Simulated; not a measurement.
# HgS4Cd, PBE: a self-consistent calculation at fixed positions

Program: an electronic-structure code (development build), plane waves with its own PAW datasets. The cell matches entry 8104216 of the Crystallography Open Database, at 1.046 times its volume per atom.

## Input

Lengths are in Å, energies in eV and positions fractional. Keys for the starting density, mixing and convergence are left out.

```yaml
crystal:
  lattice:
    - [0.0, 0.0, 4.395097]
    - [5.826295, -5.826295, 2.197549]
    - [5.826295, 5.826295, -2.197549]
  atoms:
    - { symbol: Hg, position: [0.0, 0.0, 0.0] }
    - { symbol: S, position: [0.424, 0.014, 0.282] }
    - { symbol: S, position: [0.562, 0.282, 0.986] }
    - { symbol: S, position: [0.156, 0.986, 0.718] }
    - { symbol: S, position: [0.858, 0.718, 0.014] }
    - { symbol: Cd, position: [0.75, 0.5, 0.5] }
kpoints:
  mp_grid: { grid: [5, 3, 3], shift: [0.0, 0.0, 0.0] }
magnetization:
  spin_polarized: false
scf:
  occupations: { method: gaussian, width: 0.0168 }
  lower_state_search: "off"
hamiltonian:
  pseudopotentials: { kind: paw }
  xc: pbe
basis:
  ecutwfc: 420
```

## Result

- Free energy: -25666.9133 eV per cell, -4277.8189 eV per atom (its zero depends on the PAW datasets)
- Energy extrapolated to zero smearing: -25666.9110 eV per cell
- Valence electrons: 64
- k-points at the start of the run: 23
- Spin: not polarised

Electrons near each atom are the smooth valence density's integral over a sphere (radii in Å: Hg 1.40, S 1.32, Cd 1.40). The spheres may overlap, only waves up to 11 Å⁻¹ are summed, and the values aren't ionic charges.

| Atom | Electrons |
|---|---|
| Hg 1 | 18.43 |
| S 2 | 4.82 |
| S 3 | 4.82 |
| S 4 | 4.82 |
| S 5 | 4.82 |
| Cd 6 | 18.47 |

Long-wave Fourier components of the smooth valence density, as its integral over the cell times exp(-iG·r), in electrons:

| h k l | d, Å | Re | Im |
|---|---|---|---|
| 0 0 1 | 8.240 | 8.49 | 0.00 |
| 0 1 0 | 8.240 | 8.49 | 0.00 |
| 0 1 1 | 5.826 | 31.0 | 0.00 |
| 0 1 -1 | 5.826 | 31.0 | 0.00 |
| 0 0 2 | 4.120 | 31.4 | 0.00 |
| 0 2 0 | 4.120 | 31.4 | 0.00 |
| 1 1 -1 | 4.112 | 12.8 | 15.3 |
| 1 0 0 | 4.112 | 12.8 | 15.3 |
| 1 0 -1 | 4.112 | 12.8 | -15.3 |
| 1 1 0 | 4.112 | 12.8 | -15.3 |
| 0 1 2 | 3.685 | -6.90 | 0.00 |
| 0 1 -2 | 3.685 | -9.64 | 0.00 |
| 0 2 1 | 3.685 | -9.64 | 0.00 |
| 0 2 -1 | 3.685 | -6.90 | 0.00 |

This state isn't known to be the ground state.
